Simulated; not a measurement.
# Mn2C2O6, PBE +U: a self-consistent calculation at fixed positions

Program: an electronic-structure code (development build), plane waves with its own PAW datasets. The cell matches entry 9000097 of the Crystallography Open Database, at 1.034 times its volume per atom.

## Input

Lengths are in Å, energies in eV and positions fractional. Keys for the starting density, mixing and convergence are left out.

```yaml
crystal:
  lattice:
    - [2.41522184, 1.39442899, 5.27963419]
    - [-2.41522184, 1.39442899, 5.27963419]
    - [0.0, -2.78885799, 5.27963419]
  atoms:
    - { symbol: Mn, position: [0.0, 0.0, 0.0] }
    - { symbol: Mn, position: [0.5, 0.5, 0.5] }
    - { symbol: C, position: [0.25, 0.25, 0.25] }
    - { symbol: C, position: [0.75, 0.75, 0.75] }
    - { symbol: O, position: [0.5192, 0.9808, 0.25] }
    - { symbol: O, position: [0.25, 0.5192, 0.9808] }
    - { symbol: O, position: [0.9808, 0.25, 0.5192] }
    - { symbol: O, position: [0.4808, 0.0192, 0.75] }
    - { symbol: O, position: [0.75, 0.4808, 0.0192] }
    - { symbol: O, position: [0.0192, 0.75, 0.4808] }
kpoints:
  mp_grid: { grid: [5, 5, 5], shift: [0.0, 0.0, 0.0] }
magnetization:
  spin_polarized: true
scf:
  occupations: { method: cold, width: 0.2123 }
hamiltonian:
  pseudopotentials: { kind: paw }
  xc: pbe
  hubbard:
    projectors: all-electron-ortho-atomic
    sites: [{ species: Mn, l: d, u_eff: 6.63 }]
basis:
  ecutwfc: 420
```

## Result

- Free energy: -11702.0297 eV per cell, -1170.2030 eV per atom (its zero depends on the PAW datasets)
- Energy extrapolated to zero smearing: -11702.0297 eV per cell
- Valence electrons: 74
- k-points at the start of the run: 63 (the crystal's symmetry wasn't imposed)
- Spin: collinear
- Total spin moment of the cell: about 0.0 μB

Electrons near each atom are the smooth valence density's integral over a sphere (radii in Å: Mn 1.40, C 1.06, O 0.95). The spheres may overlap, only waves up to 11 Å⁻¹ are summed, and the values aren't ionic charges. The spin moments are the program's own, from other spheres that don't overlap.

| Atom | Electrons | Spin moment, μB |
|---|---|---|
| Mn 1 | 13.90 | -4.35 |
| Mn 2 | 13.90 | 4.35 |
| C 3 | 5.79 | 0.00 |
| C 4 | 5.79 | 0.00 |
| O 5 | 5.96 | 0.00 |
| O 6 | 5.96 | 0.00 |
| O 7 | 5.96 | 0.00 |
| O 8 | 5.96 | 0.00 |
| O 9 | 5.96 | 0.00 |
| O 10 | 5.96 | 0.00 |

Long-wave Fourier components of the smooth valence density, as its integral over the cell times exp(-iG·r), in electrons:

| h k l | d, Å | Re | Im |
|---|---|---|---|
| 1 1 0 | 3.699 | 10.4 | 0.00 |
| 0 1 1 | 3.699 | 10.4 | 0.00 |
| 1 0 1 | 3.699 | 10.4 | 0.00 |
| 1 1 2 | 2.876 | 30.4 | 0.00 |
| 1 2 1 | 2.876 | 30.4 | 0.00 |
| 2 1 1 | 2.876 | 30.4 | 0.00 |
| 2 2 2 | 2.640 | -9.03 | 0.00 |
| 0 1 -1 | 2.415 | 11.7 | 0.00 |
| 1 0 -1 | 2.415 | 11.7 | 0.00 |
| 1 -1 0 | 2.415 | 11.7 | 0.00 |
| 0 1 2 | 2.196 | -15.2 | 0.00 |
| 1 0 2 | 2.196 | 15.2 | 0.00 |
| 1 2 0 | 2.196 | -15.2 | 0.00 |
| 2 1 0 | 2.196 | 15.2 | 0.00 |

This state isn't known to be the ground state.
